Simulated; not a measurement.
# Pt2P2Eu2, a composed functional: a self-consistent calculation at fixed positions

Program: an electronic-structure code (development build), plane waves with its own PAW datasets. The cell is a known structure type with other elements put in, at an estimated volume. It was generated, and needn't be a real material.

## Input

Lengths are in Å, energies in eV and positions fractional. Keys for the starting density, mixing and convergence are left out.

```yaml
crystal:
  lattice:
    - [2.143952, 3.713432, 0.0]
    - [-2.143952, 3.713432, 0.0]
    - [0.0, 0.0, 7.860668]
  atoms:
    - { symbol: Pt, position: [0.3333, 0.3334, 0.75] }
    - { symbol: Pt, position: [0.6666, 0.6667, 0.25] }
    - { symbol: P, position: [0.3333, 0.3334, 0.25] }
    - { symbol: P, position: [0.6666, 0.6667, 0.75] }
    - { symbol: Eu, position: [0.0, 0.0, 0.0] }
    - { symbol: Eu, position: [0.0, 0.0, 0.5] }
kpoints:
  mp_grid: { grid: [5, 5, 3], shift: [0.0, 0.0, 0.5] }
magnetization:
  spin_polarized: false
scf:
  occupations: { method: gaussian, width: 0.1403 }
  lower_state_search: "off"
hamiltonian:
  pseudopotentials: { kind: paw }
  xc: { exchange: { pbe: 0.19, rpbe: 0.81 }, correlation: pbe }
basis:
  ecutwfc: 420
```

## Result

- Free energy: -44128.9965 eV per cell, -7354.8328 eV per atom (its zero depends on the PAW datasets)
- Energy extrapolated to zero smearing: -44128.7084 eV per cell
- Valence electrons: 80
- k-points at the start of the run: 18
- Spin: not polarised

Electrons near each atom are the smooth valence density's integral over a sphere (radii in Å: Pt 1.40, P 1.39, Eu 1.40). The spheres may overlap, only waves up to 11 Å⁻¹ are summed, and the values aren't ionic charges.

| Atom | Electrons |
|---|---|
| Pt 1 | 17.10 |
| Pt 2 | 17.10 |
| P 3 | 4.68 |
| P 4 | 4.68 |
| Eu 5 | 14.71 |
| Eu 6 | 14.71 |

Long-wave Fourier components of the smooth valence density, as its integral over the cell times exp(-iG·r), in electrons:

| h k l | d, Å | Re | Im |
|---|---|---|---|
| 0 0 2 | 3.930 | -8.50 | 0.00 |
| 0 1 0 | 3.713 | 7.22 | 0.00 |
| 1 0 0 | 3.713 | 7.22 | 0.00 |
| 1 1 0 | 3.713 | 7.23 | 0.00 |
| 0 1 1 | 3.358 | 16.9 | -0.01 |
| 0 1 -1 | 3.358 | -16.9 | 0.01 |
| 1 0 1 | 3.358 | 16.9 | 0.01 |
| 1 0 -1 | 3.358 | -16.9 | -0.01 |
| 1 1 1 | 3.358 | -16.9 | 0.00 |
| 1 1 -1 | 3.358 | 16.9 | 0.00 |
| 0 1 2 | 2.699 | 28.4 | 0.00 |
| 0 1 -2 | 2.699 | 28.4 | 0.00 |
| 1 0 2 | 2.699 | 28.4 | 0.00 |
| 1 0 -2 | 2.699 | 28.4 | 0.00 |

A later search on this cell and these settings reached a state 9.0 meV per atom lower, so the state above isn't the ground state.
